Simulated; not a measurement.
# B2Gd, PBE: a self-consistent calculation at fixed positions

Program: an electronic-structure code (development build), plane waves with its own PAW datasets. The cell matches entry 1510702 of the Crystallography Open Database, at 1.040 times its volume per atom.

## Input

Lengths are in Å, energies in eV and positions fractional. Keys for the starting density, mixing and convergence are left out.

```yaml
crystal:
  lattice:
    - [1.679401, 2.908804, 0.0]
    - [-1.679401, 2.908804, 0.0]
    - [0.0, 0.0, 3.988007]
  atoms:
    - { symbol: B, position: [0.3333, 0.3334, 0.5] }
    - { symbol: B, position: [0.6666, 0.6667, 0.5] }
    - { symbol: Gd, position: [0.0, 0.0, 0.0] }
kpoints:
  mp_grid: { grid: [6, 6, 5], shift: [0.0, 0.0, 0.0] }
magnetization:
  spin_polarized: false
scf:
  occupations: { method: fermi_dirac }
  lower_state_search: "off"
hamiltonian:
  pseudopotentials: { kind: paw }
  xc: pbe
basis:
  ecutwfc: 420
```

## Result

- Free energy: -9638.3767 eV per cell, -3212.7922 eV per atom (its zero depends on the PAW datasets)
- Energy extrapolated to zero smearing: -9638.0218 eV per cell
- Valence electrons: 24
- k-points at the start of the run: 39
- Spin: not polarised

Electrons near each atom are the smooth valence density's integral over a sphere (radii in Å: B 1.15, Gd 1.40). The spheres may overlap, only waves up to 11 Å⁻¹ are summed, and the values aren't ionic charges.

| Atom | Electrons |
|---|---|
| B 1 | 2.82 |
| B 2 | 2.82 |
| Gd 3 | 15.99 |

Long-wave Fourier components of the smooth valence density, as its integral over the cell times exp(-iG·r), in electrons:

| h k l | d, Å | Re | Im |
|---|---|---|---|
| 0 0 1 | 3.988 | 8.97 | 0.00 |
| 0 1 0 | 2.909 | 8.88 | 0.00 |
| 1 0 0 | 2.909 | 8.88 | 0.00 |
| 1 1 0 | 2.909 | 8.88 | 0.00 |
| 0 1 1 | 2.350 | 9.00 | 0.00 |
| 0 1 -1 | 2.350 | 9.00 | 0.00 |
| 1 0 1 | 2.350 | 9.00 | 0.00 |
| 1 0 -1 | 2.350 | 9.00 | 0.00 |
| 1 1 1 | 2.350 | 9.00 | 0.00 |
| 1 1 -1 | 2.350 | 9.00 | 0.00 |
| 0 0 2 | 1.994 | 7.32 | 0.00 |
| 1 -1 0 | 1.679 | 5.00 | 0.00 |
| 1 2 0 | 1.679 | 4.99 | 0.00 |
| 2 1 0 | 1.679 | 4.99 | 0.00 |

This state isn't known to be the ground state.
